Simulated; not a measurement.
# Ni2K4O8, r2SCAN +U: a self-consistent calculation at fixed positions

Program: an electronic-structure code (development build), plane waves with its own PAW datasets. The cell is a known structure type with other elements put in, at an estimated volume. It was generated, and needn't be a real material.

## Input

Lengths are in Å, energies in eV and positions fractional. Keys for the starting density, mixing and convergence are left out.

```yaml
crystal:
  lattice:
    - [0.0, 6.04126135, 0.0]
    - [6.13365325, -3.02063068, 0.0]
    - [3.25226659, 0.0, -6.74565777]
  atoms:
    - { symbol: Ni, position: [0.17558, 0.35116, 0.77329] }
    - { symbol: Ni, position: [0.82442, 0.64884, 0.22671] }
    - { symbol: K, position: [0.8453, 0.6906, 0.745] }
    - { symbol: K, position: [0.1547, 0.3094, 0.255] }
    - { symbol: K, position: [0.5094, 0.0188, 0.7648] }
    - { symbol: K, position: [0.4906, 0.9812, 0.2352] }
    - { symbol: O, position: [0.3333, 0.6666, 0.6176] }
    - { symbol: O, position: [0.6667, 0.3334, 0.3824] }
    - { symbol: O, position: [0.0878, 0.1756, 0.6382] }
    - { symbol: O, position: [0.9122, 0.8244, 0.3618] }
    - { symbol: O, position: [0.3764, 0.286, 0.9215] }
    - { symbol: O, position: [0.0904, 0.714, 0.0785] }
    - { symbol: O, position: [0.6236, 0.714, 0.0785] }
    - { symbol: O, position: [0.9096, 0.286, 0.9215] }
kpoints:
  mp_grid: { grid: [4, 3, 3], shift: [0.5, 0.0, 0.5] }
magnetization:
  spin_polarized: false
scf:
  occupations: { method: fermi_dirac }
  lower_state_search: "off"
hamiltonian:
  pseudopotentials: { kind: paw }
  xc: r2scan
  hubbard:
    projectors: all-electron-ortho-atomic
    sites: [{ species: Ni, l: d, u_eff: 4.52 }]
basis:
  ecutwfc: 500
```

## Result

- Free energy: -22394.0757 eV per cell, -1599.5768 eV per atom (its zero depends on the PAW datasets)
- Energy extrapolated to zero smearing: -22394.0532 eV per cell
- Valence electrons: 120
- k-points at the start of the run: 18
- Spin: not polarised

Electrons near each atom are the smooth valence density's integral over a sphere (radii in Å: Ni 1.38, K 1.40, O 0.95). The spheres may overlap, only waves up to 11 Å⁻¹ are summed, and the values aren't ionic charges.

| Atom | Electrons |
|---|---|
| Ni 1 | 19.19 |
| Ni 2 | 19.19 |
| K 3 | 7.84 |
| K 4 | 7.84 |
| K 5 | 7.83 |
| K 6 | 7.83 |
| O 7 | 5.49 |
| O 8 | 5.49 |
| O 9 | 5.50 |
| O 10 | 5.50 |
| O 11 | 5.52 |
| O 12 | 5.52 |
| O 13 | 5.52 |
| O 14 | 5.52 |

Eigenvalues of the Hubbard occupation matrices (for one spin):

- Ni 1 3d: 0.67 0.67 0.69 1.00 1.00
- Ni 2 3d: 0.67 0.67 0.69 1.00 1.00

Long-wave Fourier components of the smooth valence density, as its integral over the cell times exp(-iG·r), in electrons:

| h k l | d, Å | Re | Im |
|---|---|---|---|
| 0 0 1 | 6.746 | 10.2 | 0.00 |
| 0 1 1 | 5.641 | 20.6 | 0.00 |
| 0 1 0 | 5.525 | -15.7 | 0.00 |
| 1 0 0 | 5.301 | 13.6 | 0.00 |
| 1 -1 0 | 5.301 | 13.6 | 0.00 |
| 1 -1 -1 | 4.667 | 26.7 | 0.00 |
| 1 0 1 | 4.667 | 26.7 | 0.00 |
| 1 0 -1 | 3.801 | -25.7 | 0.00 |
| 1 -1 1 | 3.801 | -25.7 | 0.00 |
| 0 1 2 | 3.675 | 29.0 | 0.00 |
| 0 1 -1 | 3.580 | -27.5 | 0.00 |
| 0 0 2 | 3.373 | -39.0 | 0.00 |
| 1 -2 -1 | 3.369 | -14.2 | 0.00 |
| 1 1 1 | 3.369 | -14.2 | 0.00 |

This state isn't known to be the ground state.
